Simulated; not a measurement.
# Ga4Se8Cd2, r2SCAN: a self-consistent calculation at fixed positions

Program: an electronic-structure code (development build), plane waves with its own PAW datasets. The cell is a slab in vacuum. It was generated, and needn't be a real material.

## Input

Lengths are in Å, energies in eV and positions fractional. Keys for the starting density, mixing and convergence are left out.

```yaml
crystal:
  lattice:
    - [6.922575, 0.0, 0.0]
    - [-2.340418, 5.253555, 0.0]
    - [0.0, 0.0, 25.5353582]
  atoms:
    - { symbol: Ga, position: [0.759196, 0.38185, 0.38854273] }
    - { symbol: Ga, position: [0.13761, 0.59271, 0.59725312] }
    - { symbol: Se, position: [0.024877, 0.254902, 0.41511973] }
    - { symbol: Se, position: [0.453177, 0.539817, 0.61273702] }
    - { symbol: Se, position: [0.390135, 0.965895, 0.37338111] }
    - { symbol: Se, position: [0.827268, 0.227507, 0.57479079] }
    - { symbol: Se, position: [0.778661, 0.639666, 0.33287178] }
    - { symbol: Se, position: [0.254955, 0.898035, 0.53360301] }
    - { symbol: Se, position: [0.629196, 0.618982, 0.4743848] }
    - { symbol: Se, position: [0.023349, 0.802095, 0.66712823] }
    - { symbol: Ga, position: [0.273557, 0.602267, 0.45353099] }
    - { symbol: Ga, position: [0.736242, 0.862483, 0.6438346] }
    - { symbol: Cd, position: [0.08052, 0.04531, 0.34294323] }
    - { symbol: Cd, position: [0.526232, 0.276206, 0.56257584] }
kpoints:
  mp_grid: { grid: [3, 4, 1], shift: [0.5, 0.0, 0.0] }
magnetization:
  spin_polarized: false
scf:
  occupations: { method: gaussian, width: 0.0375 }
  lower_state_search: "off"
hamiltonian:
  pseudopotentials: { kind: paw }
  xc: r2scan
efield:
  axis: 3
  dipole_correction: true
  amplitude: -0.204
basis:
  ecutwfc: 500
```

## Result

- Free energy: -75523.5757 eV per cell, -5394.5411 eV per atom (its zero depends on the PAW datasets)
- Energy extrapolated to zero smearing: -75523.5757 eV per cell
- Valence electrons: 220
- k-points at the start of the run: 7
- Spin: not polarised

Electrons near each atom are the smooth valence density's integral over a sphere (radii in Å: Ga 1.40, Se 1.40, Cd 1.40). The spheres may overlap, only waves up to 11 Å⁻¹ are summed, and the values aren't ionic charges.

| Atom | Electrons |
|---|---|
| Ga 1 | 12.37 |
| Ga 2 | 12.26 |
| Se 3 | 15.32 |
| Se 4 | 15.51 |
| Se 5 | 14.97 |
| Se 6 | 15.28 |
| Se 7 | 15.41 |
| Se 8 | 15.25 |
| Se 9 | 14.92 |
| Se 10 | 15.12 |
| Ga 11 | 11.92 |
| Ga 12 | 12.14 |
| Cd 13 | 18.93 |
| Cd 14 | 19.34 |

Long-wave Fourier components of the smooth valence density, as its integral over the cell times exp(-iG·r), in electrons:

| h k l | d, Å | Re | Im |
|---|---|---|---|
| 0 0 1 | 25.535 | -168 | -4.52 |
| 0 0 2 | 12.768 | 52.3 | -0.76 |
| 0 0 3 | 8.512 | 45.6 | 15.1 |
| 0 0 4 | 6.384 | -71.8 | -27.2 |
| 1 0 0 | 6.324 | 5.90 | 2.52 |
| 1 0 1 | 6.138 | 5.29 | -7.34 |
| 1 0 -1 | 6.138 | 5.13 | 11.5 |
| 1 0 2 | 5.667 | -24.3 | 5.43 |
| 1 0 -2 | 5.667 | -27.8 | -27.3 |
| 0 1 0 | 5.254 | -7.47 | 12.7 |
| 1 -1 0 | 5.217 | 7.31 | -21.6 |
| 0 1 1 | 5.146 | -1.62 | -10.9 |
| 0 1 -1 | 5.146 | 25.7 | 5.75 |
| 1 -1 1 | 5.111 | -4.84 | 4.49 |

This state isn't known to be the ground state.
